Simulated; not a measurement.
# S4Tl4As4, a composed functional: a self-consistent calculation at fixed positions

Program: an electronic-structure code (development build), plane waves with its own PAW datasets. The cell is a known structure type with other elements put in, at an estimated volume. It was generated, and needn't be a real material.

## Input

Lengths are in Å, energies in eV and positions fractional. Keys for the starting density, mixing and convergence are left out.

```yaml
crystal:
  lattice:
    - [8.086734, 0.0, 0.0]
    - [0.0, 3.832484, 0.0]
    - [-0.603591, 0.0, 8.922681]
  atoms:
    - { symbol: S, position: [0.097, 0.0389, 0.1814] }
    - { symbol: S, position: [0.403, 0.5389, 0.3186] }
    - { symbol: S, position: [0.903, 0.9611, 0.8186] }
    - { symbol: S, position: [0.597, 0.4611, 0.6814] }
    - { symbol: Tl, position: [0.2758, 0.4894, 0.9181] }
    - { symbol: Tl, position: [0.2242, 0.9894, 0.5819] }
    - { symbol: Tl, position: [0.7242, 0.5106, 0.0819] }
    - { symbol: Tl, position: [0.7758, 0.0106, 0.4181] }
    - { symbol: As, position: [0.3579, 0.1378, 0.1392] }
    - { symbol: As, position: [0.1421, 0.6378, 0.3608] }
    - { symbol: As, position: [0.6421, 0.8622, 0.8608] }
    - { symbol: As, position: [0.8579, 0.3622, 0.6392] }
kpoints:
  mp_grid: { grid: [3, 5, 2], shift: [0.0, 0.5, 0.5] }
magnetization:
  spin_polarized: false
scf:
  occupations: { method: cold, width: 0.0392 }
  lower_state_search: "off"
hamiltonian:
  pseudopotentials: { kind: paw }
  xc: { exchange: { rpw86: 0.55, rpbe: 0.45 }, correlation: pbe }
basis:
  ecutwfc: 420
```

## Result

- Free energy: -69132.1082 eV per cell, -5761.0090 eV per atom (its zero depends on the PAW datasets)
- Energy extrapolated to zero smearing: -69132.1077 eV per cell
- Valence electrons: 136
- k-points at the start of the run: 9
- Spin: not polarised

Electrons near each atom are the smooth valence density's integral over a sphere (radii in Å: S 1.32, Tl 1.40, As 1.40). The spheres may overlap, only waves up to 11 Å⁻¹ are summed, and the values aren't ionic charges.

| Atom | Electrons |
|---|---|
| S 1 | 5.48 |
| S 2 | 5.48 |
| S 3 | 5.48 |
| S 4 | 5.48 |
| Tl 5 | 11.34 |
| Tl 6 | 11.34 |
| Tl 7 | 11.34 |
| Tl 8 | 11.34 |
| As 9 | 14.41 |
| As 10 | 14.41 |
| As 11 | 14.41 |
| As 12 | 14.41 |

Long-wave Fourier components of the smooth valence density, as its integral over the cell times exp(-iG·r), in electrons:

| h k l | d, Å | Re | Im |
|---|---|---|---|
| 1 0 -1 | 6.196 | 0.02 | 0.00 |
| 1 0 1 | 5.793 | -41.3 | 0.00 |
| 0 0 2 | 4.461 | 0.04 | 0.00 |
| 2 0 0 | 4.034 | -38.6 | 0.00 |
| 0 1 1 | 3.521 | -4.07 | 0.00 |
| 0 1 -1 | 3.521 | -4.07 | 0.00 |
| 1 1 0 | 3.462 | -2.49 | 0.00 |
| 1 -1 0 | 3.462 | -2.49 | 0.00 |
| 1 1 -1 | 3.259 | -31.5 | 0.00 |
| 1 -1 -1 | 3.259 | 31.5 | 0.00 |
| 1 1 1 | 3.196 | -5.17 | 0.00 |
| 1 -1 1 | 3.196 | 5.17 | 0.00 |
| 2 0 -2 | 3.098 | -38.5 | 0.00 |
| 0 1 2 | 2.907 | -29.8 | 0.00 |

This state isn't known to be the ground state.
